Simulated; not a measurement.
# Li5Cl6Pb, r2SCAN: a self-consistent calculation at fixed positions

Program: an electronic-structure code (development build), plane waves with its own PAW datasets. The cell is a known structure type with other elements put in, at an estimated volume. It was generated, and needn't be a real material.

## Input

Lengths are in Å, energies in eV and positions fractional. Keys for the starting density, mixing and convergence are left out.

```yaml
crystal:
  lattice:
    - [3.223399, 5.553604, 0.0]
    - [3.223399, -5.553604, 0.0]
    - [2.2133, 0.0, -6.00265]
  atoms:
    - { symbol: Li, position: [0.6686, 0.3314, 0.0] }
    - { symbol: Li, position: [0.3314, 0.6686, 0.0] }
    - { symbol: Li, position: [0.8238, 0.1762, 0.5] }
    - { symbol: Li, position: [0.1762, 0.8238, 0.5] }
    - { symbol: Cl, position: [0.6184, 0.9228, 0.2361] }
    - { symbol: Cl, position: [0.0772, 0.3816, 0.7639] }
    - { symbol: Cl, position: [0.3816, 0.0772, 0.7639] }
    - { symbol: Cl, position: [0.9228, 0.6184, 0.2361] }
    - { symbol: Cl, position: [0.7756, 0.7756, 0.7723] }
    - { symbol: Cl, position: [0.2244, 0.2244, 0.2277] }
    - { symbol: Li, position: [0.5, 0.5, 0.5] }
    - { symbol: Pb, position: [0.0, 0.0, 0.0] }
kpoints:
  mp_grid: { grid: [4, 4, 3], shift: [0.0, 0.0, 0.0] }
magnetization:
  spin_polarized: false
scf:
  occupations: { method: fermi_dirac }
  lower_state_search: "off"
hamiltonian:
  pseudopotentials: { kind: paw }
  xc: r2scan
basis:
  ecutwfc: 500
```

## Result

- Free energy: -19460.2943 eV per cell, -1621.6912 eV per atom (its zero depends on the PAW datasets)
- Energy extrapolated to zero smearing: -19460.2371 eV per cell
- Valence electrons: 71
- k-points at the start of the run: 17
- Spin: not polarised

Electrons near each atom are the smooth valence density's integral over a sphere (radii in Å: Li 1.40, Cl 1.28, Pb 1.40). The spheres may overlap, only waves up to 11 Å⁻¹ are summed, and the values aren't ionic charges.

| Atom | Electrons |
|---|---|
| Li 1 | 2.53 |
| Li 2 | 2.53 |
| Li 3 | 2.51 |
| Li 4 | 2.51 |
| Cl 5 | 6.37 |
| Cl 6 | 6.37 |
| Cl 7 | 6.37 |
| Cl 8 | 6.37 |
| Cl 9 | 6.38 |
| Cl 10 | 6.38 |
| Li 11 | 2.53 |
| Pb 12 | 12.66 |

Long-wave Fourier components of the smooth valence density, as its integral over the cell times exp(-iG·r), in electrons:

| h k l | d, Å | Re | Im |
|---|---|---|---|
| 0 0 1 | 6.003 | 12.8 | 0.00 |
| 1 -1 0 | 5.554 | 12.1 | 0.00 |
| 0 1 0 | 5.312 | 12.0 | 0.00 |
| 1 0 0 | 5.312 | 12.0 | 0.00 |
| 0 1 1 | 4.760 | 10.7 | 0.00 |
| 1 0 1 | 4.760 | 10.7 | 0.00 |
| 1 -1 1 | 4.077 | 8.72 | 0.00 |
| 1 -1 -1 | 4.077 | 8.72 | 0.00 |
| 0 1 -1 | 3.487 | 5.93 | 0.00 |
| 1 0 -1 | 3.487 | 5.93 | 0.00 |
| 1 1 1 | 3.179 | 5.32 | 0.00 |
| 1 -2 0 | 3.158 | 5.47 | 0.00 |
| 2 -1 0 | 3.158 | 5.47 | 0.00 |
| 0 1 2 | 3.038 | 2.98 | 0.00 |

This state isn't known to be the ground state.
